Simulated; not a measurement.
# CaMgP2O6, PBE: a self-consistent calculation at fixed positions

Program: an electronic-structure code (development build), plane waves with its own PAW datasets. The cell is a known structure type with other elements put in, at an estimated volume. It was generated, and needn't be a real material.

## Input

Lengths are in Å, energies in eV and positions fractional. Keys for the starting density, mixing and convergence are left out.

```yaml
crystal:
  lattice:
    - [5.10779, 0.0, 0.0]
    - [-2.553895, 4.423478, 0.0]
    - [0.0, -2.948982, 5.678979]
  atoms:
    - { symbol: Ca, position: [0.0, 0.0, 0.0] }
    - { symbol: Mg, position: [0.5, 0.0, 0.5] }
    - { symbol: P, position: [0.243, 0.486, 0.729] }
    - { symbol: P, position: [0.757, 0.514, 0.271] }
    - { symbol: O, position: [0.4917, 0.4532, 0.7323] }
    - { symbol: O, position: [0.2791, 0.7708, 0.7323] }
    - { symbol: O, position: [0.9615, 0.2406, 0.7323] }
    - { symbol: O, position: [0.5083, 0.5468, 0.2677] }
    - { symbol: O, position: [0.7209, 0.2292, 0.2677] }
    - { symbol: O, position: [0.0385, 0.7594, 0.2677] }
kpoints:
  mp_grid: { grid: [4, 5, 3], shift: [0.0, 0.0, 0.0] }
magnetization:
  spin_polarized: false
scf:
  occupations: { method: fermi_dirac }
  lower_state_search: "off"
hamiltonian:
  pseudopotentials: { kind: paw }
  xc: pbe
basis:
  ecutwfc: 420
```

## Result

- Free energy: -8655.8870 eV per cell, -865.5887 eV per atom (its zero depends on the PAW datasets)
- Energy extrapolated to zero smearing: -8655.8415 eV per cell
- Valence electrons: 66
- k-points at the start of the run: 31
- Spin: not polarised

Electrons near each atom are the smooth valence density's integral over a sphere (radii in Å: Ca 1.40, Mg 1.40, P 1.39, O 0.95). The spheres may overlap, only waves up to 11 Å⁻¹ are summed, and the values aren't ionic charges.

| Atom | Electrons |
|---|---|
| Ca 1 | 8.37 |
| Mg 2 | 9.00 |
| P 3 | 11.49 |
| P 4 | 11.49 |
| O 5 | 6.08 |
| O 6 | 6.08 |
| O 7 | 6.08 |
| O 8 | 6.08 |
| O 9 | 6.08 |
| O 10 | 6.08 |

Long-wave Fourier components of the smooth valence density, as its integral over the cell times exp(-iG·r), in electrons:

| h k l | d, Å | Re | Im |
|---|---|---|---|
| 0 0 1 | 5.679 | -5.28 | 0.00 |
| 0 1 -1 | 4.282 | -2.91 | 0.00 |
| 1 0 0 | 4.282 | -2.91 | 0.00 |
| 1 -1 0 | 4.282 | -2.91 | 0.00 |
| 0 1 0 | 3.926 | 1.60 | 0.00 |
| 1 0 -1 | 3.926 | 1.60 | 0.00 |
| 1 -1 1 | 3.926 | 1.60 | 0.00 |
| 0 1 -2 | 3.068 | 23.5 | 0.00 |
| 1 0 1 | 3.068 | 23.5 | 0.00 |
| 1 -1 -1 | 3.068 | 23.5 | 0.00 |
| 0 0 2 | 2.840 | -15.9 | 0.00 |
| 1 0 -2 | 2.699 | 2.11 | 0.00 |
| 1 -1 2 | 2.699 | 2.11 | 0.00 |
| 0 1 1 | 2.699 | 2.11 | 0.00 |

This state isn't known to be the ground state.
